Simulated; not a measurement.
# Mn2Cr4O8, a composed functional: a self-consistent calculation at fixed positions

Program: an electronic-structure code (development build), plane waves with its own PAW datasets. The cell is a known structure type with other elements put in, at an estimated volume. It was generated, and needn't be a real material.

## Input

Lengths are in Å, energies in eV and positions fractional. Keys for the starting density, mixing and convergence are left out.

```yaml
crystal:
  lattice:
    - [0.0, 4.085053, 4.085053]
    - [4.085053, 0.0, 4.085053]
    - [4.085053, 4.085053, 0.0]
  atoms:
    - { symbol: Mn, position: [0.125, 0.125, 0.125] }
    - { symbol: Mn, position: [0.875, 0.875, 0.875] }
    - { symbol: Cr, position: [0.5, 0.5, 0.5] }
    - { symbol: Cr, position: [0.0, 0.5, 0.5] }
    - { symbol: Cr, position: [0.5, 0.5, 0.0] }
    - { symbol: Cr, position: [0.5, 0.0, 0.5] }
    - { symbol: O, position: [0.262, 0.262, 0.262] }
    - { symbol: O, position: [0.286, 0.738, 0.738] }
    - { symbol: O, position: [0.262, 0.262, 0.714] }
    - { symbol: O, position: [0.738, 0.286, 0.738] }
    - { symbol: O, position: [0.714, 0.262, 0.262] }
    - { symbol: O, position: [0.738, 0.738, 0.738] }
    - { symbol: O, position: [0.262, 0.714, 0.262] }
    - { symbol: O, position: [0.738, 0.738, 0.286] }
kpoints:
  mp_grid: { grid: [4, 4, 4], shift: [0.0, 0.0, 0.0] }
magnetization:
  spin_polarized: false
scf:
  occupations: { method: fermi_dirac }
  lower_state_search: "off"
hamiltonian:
  pseudopotentials: { kind: paw }
  xc: { exchange: r2scan, correlation: pbe }
total_charge: -1
basis:
  ecutwfc: 500
```

## Result

- Free energy: -25870.0697 eV per cell, -1847.8621 eV per atom (its zero depends on the PAW datasets)
- Energy extrapolated to zero smearing: -25869.8146 eV per cell
- Valence electrons: 135
- k-points at the start of the run: 8
- Spin: not polarised

Electrons near each atom are the smooth valence density's integral over a sphere (radii in Å: Mn 1.40, Cr 1.40, O 0.95). The spheres may overlap, only waves up to 11 Å⁻¹ are summed, and the values aren't ionic charges.

| Atom | Electrons |
|---|---|
| Mn 1 | 15.09 |
| Mn 2 | 15.09 |
| Cr 3 | 14.63 |
| Cr 4 | 14.63 |
| Cr 5 | 14.63 |
| Cr 6 | 14.63 |
| O 7 | 5.87 |
| O 8 | 5.87 |
| O 9 | 5.87 |
| O 10 | 5.87 |
| O 11 | 5.87 |
| O 12 | 5.87 |
| O 13 | 5.87 |
| O 14 | 5.87 |

Long-wave Fourier components of the smooth valence density, as its integral over the cell times exp(-iG·r), in electrons:

| h k l | d, Å | Re | Im |
|---|---|---|---|
| 0 0 1 | 4.717 | -10.2 | 0.00 |
| 0 1 0 | 4.717 | -10.2 | 0.00 |
| 1 0 0 | 4.717 | -10.2 | 0.00 |
| 1 1 1 | 4.717 | 10.2 | 0.00 |
| 0 1 -1 | 2.889 | 21.1 | 0.00 |
| 1 0 -1 | 2.889 | 21.1 | 0.00 |
| 1 1 2 | 2.889 | -21.1 | 0.00 |
| 1 2 1 | 2.889 | -21.1 | 0.00 |
| 1 -1 0 | 2.889 | 21.1 | 0.00 |
| 2 1 1 | 2.889 | -21.1 | 0.00 |
| 0 1 2 | 2.463 | -28.0 | 0.00 |
| 0 2 1 | 2.463 | -28.0 | 0.00 |
| 1 0 2 | 2.463 | -28.0 | 0.00 |
| 1 1 -1 | 2.463 | 28.0 | 0.00 |

This state isn't known to be the ground state.
